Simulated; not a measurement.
# Cs2YCl6K, BLYP: a self-consistent calculation at fixed positions

Program: an electronic-structure code (development build), plane waves with its own PAW datasets. The cell is a known structure type with other elements put in, at an estimated volume. It was generated, and needn't be a real material.

## Input

Lengths are in Å, energies in eV and positions fractional. Keys for the starting density, mixing and convergence are left out.

```yaml
crystal:
  lattice:
    - [0.0, 5.49161, 5.49161]
    - [5.49161, 0.0, 5.49161]
    - [5.49161, 5.49161, 0.0]
  atoms:
    - { symbol: Cs, position: [0.25, 0.25, 0.25] }
    - { symbol: Cs, position: [0.75, 0.75, 0.75] }
    - { symbol: "Y", position: [0.0, 0.0, 0.0] }
    - { symbol: Cl, position: [0.7561, 0.2439, 0.2439] }
    - { symbol: Cl, position: [0.2439, 0.7561, 0.2439] }
    - { symbol: Cl, position: [0.2439, 0.7561, 0.7561] }
    - { symbol: Cl, position: [0.7561, 0.2439, 0.7561] }
    - { symbol: Cl, position: [0.2439, 0.2439, 0.7561] }
    - { symbol: Cl, position: [0.7561, 0.7561, 0.2439] }
    - { symbol: K, position: [0.5, 0.5, 0.5] }
kpoints:
  mp_grid: { grid: [3, 3, 3], shift: [0.0, 0.0, 0.0] }
magnetization:
  spin_polarized: false
scf:
  occupations: { method: fermi_dirac, width: 0.0777 }
  lower_state_search: "off"
hamiltonian:
  pseudopotentials: { kind: paw }
  xc: blyp
basis:
  ecutwfc: 420
```

## Result

- Free energy: -23313.1333 eV per cell, -2331.3133 eV per atom (its zero depends on the PAW datasets)
- Energy extrapolated to zero smearing: -23313.1333 eV per cell
- Valence electrons: 80
- k-points at the start of the run: 4
- Spin: not polarised

Electrons near each atom are the smooth valence density's integral over a sphere (radii in Å: Cs 1.40, Y 1.40, Cl 1.28, K 1.40). The spheres may overlap, only waves up to 11 Å⁻¹ are summed, and the values aren't ionic charges.

| Atom | Electrons |
|---|---|
| Cs 1 | 6.66 |
| Cs 2 | 6.66 |
| Y 3 | 8.75 |
| Cl 4 | 6.25 |
| Cl 5 | 6.25 |
| Cl 6 | 6.25 |
| Cl 7 | 6.25 |
| Cl 8 | 6.25 |
| Cl 9 | 6.25 |
| K 10 | 7.96 |

Long-wave Fourier components of the smooth valence density, as its integral over the cell times exp(-iG·r), in electrons:

| h k l | d, Å | Re | Im |
|---|---|---|---|
| 0 0 1 | 6.341 | 2.56 | 0.00 |
| 0 1 0 | 6.341 | 2.56 | 0.00 |
| 1 0 0 | 6.341 | 2.56 | 0.00 |
| 1 1 1 | 6.341 | 2.56 | 0.00 |
| 0 1 1 | 5.492 | 14.8 | 0.00 |
| 1 0 1 | 5.492 | 14.8 | 0.00 |
| 1 1 0 | 5.492 | 14.8 | 0.00 |
| 0 1 -1 | 3.883 | 12.3 | 0.00 |
| 1 0 -1 | 3.883 | 12.3 | 0.00 |
| 1 1 2 | 3.883 | 12.3 | 0.00 |
| 1 2 1 | 3.883 | 12.3 | 0.00 |
| 1 -1 0 | 3.883 | 12.3 | 0.00 |
| 2 1 1 | 3.883 | 12.3 | 0.00 |
| 0 1 2 | 3.312 | -0.08 | 0.00 |

This state isn't known to be the ground state.
